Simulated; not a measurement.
# Pr2O4, PBE: a self-consistent calculation at fixed positions

Program: an electronic-structure code (development build), plane waves with its own PAW datasets. The cell is a known structure type with other elements put in, at an estimated volume. It was generated, and needn't be a real material.

## Input

Lengths are in Å, energies in eV and positions fractional. Keys for the starting density, mixing and convergence are left out.

```yaml
crystal:
  lattice:
    - [2.64638424, 2.64638424, 0.0]
    - [-2.64638424, 2.64638424, 0.0]
    - [0.0, 0.0, 5.29276848]
  atoms:
    - { symbol: Pr, position: [0.0, 0.0, 0.0], spin: 2.0 }
    - { symbol: Pr, position: [0.5, 0.5, 0.5], spin: 2.0 }
    - { symbol: O, position: [0.5, 0.0, 0.25] }
    - { symbol: O, position: [0.0, 0.5, 0.75] }
    - { symbol: O, position: [0.5, 0.0, 0.75] }
    - { symbol: O, position: [0.0, 0.5, 0.25] }
kpoints:
  mp_grid: { grid: [5, 5, 4], shift: [0.0, 0.0, 0.0] }
magnetization:
  spin_polarized: true
scf:
  occupations: { method: fermi_dirac }
hamiltonian:
  pseudopotentials: { kind: paw }
  xc: pbe
basis:
  ecutwfc: 420
```

## Result

- Free energy: -16148.0758 eV per cell, -2691.3460 eV per atom (its zero depends on the PAW datasets)
- Energy extrapolated to zero smearing: -16147.9085 eV per cell
- Valence electrons: 50
- k-points at the start of the run: 51 (the crystal's symmetry wasn't imposed)
- Spin: collinear
- Total spin moment of the cell: about 2.0 μB

Electrons near each atom are the smooth valence density's integral over a sphere (radii in Å: Pr 1.40, O 0.95). The spheres may overlap, only waves up to 11 Å⁻¹ are summed, and the values aren't ionic charges. The spin moments are the program's own, from other spheres that don't overlap.

| Atom | Electrons | Spin moment, μB |
|---|---|---|
| Pr 1 | 10.70 | 1.09 |
| Pr 2 | 10.70 | 1.09 |
| O 3 | 5.72 | -0.08 |
| O 4 | 5.72 | -0.08 |
| O 5 | 5.72 | -0.08 |
| O 6 | 5.72 | -0.08 |

Long-wave Fourier components of the smooth valence density, as its integral over the cell times exp(-iG·r), in electrons:

| h k l | d, Å | Re | Im |
|---|---|---|---|
| 0 1 1 | 3.056 | 11.5 | 0.00 |
| 0 1 -1 | 3.056 | 11.5 | 0.00 |
| 1 0 1 | 3.056 | 11.5 | 0.00 |
| 1 0 -1 | 3.056 | 11.5 | 0.00 |
| 0 0 2 | 2.646 | -7.45 | 0.00 |
| 1 1 0 | 2.646 | -7.46 | 0.00 |
| 1 -1 0 | 2.646 | -7.45 | 0.00 |
| 0 2 0 | 1.871 | 14.6 | 0.00 |
| 1 1 2 | 1.871 | 14.7 | 0.00 |
| 1 1 -2 | 1.871 | 14.7 | 0.00 |
| 1 -1 2 | 1.871 | 14.6 | 0.00 |
| 1 -1 -2 | 1.871 | 14.6 | 0.00 |
| 2 0 0 | 1.871 | 14.6 | 0.00 |
| 0 1 3 | 1.596 | 1.56 | 0.00 |

This state isn't known to be the ground state. An open f shell has many self-consistent states, and a run often ends in a higher one.
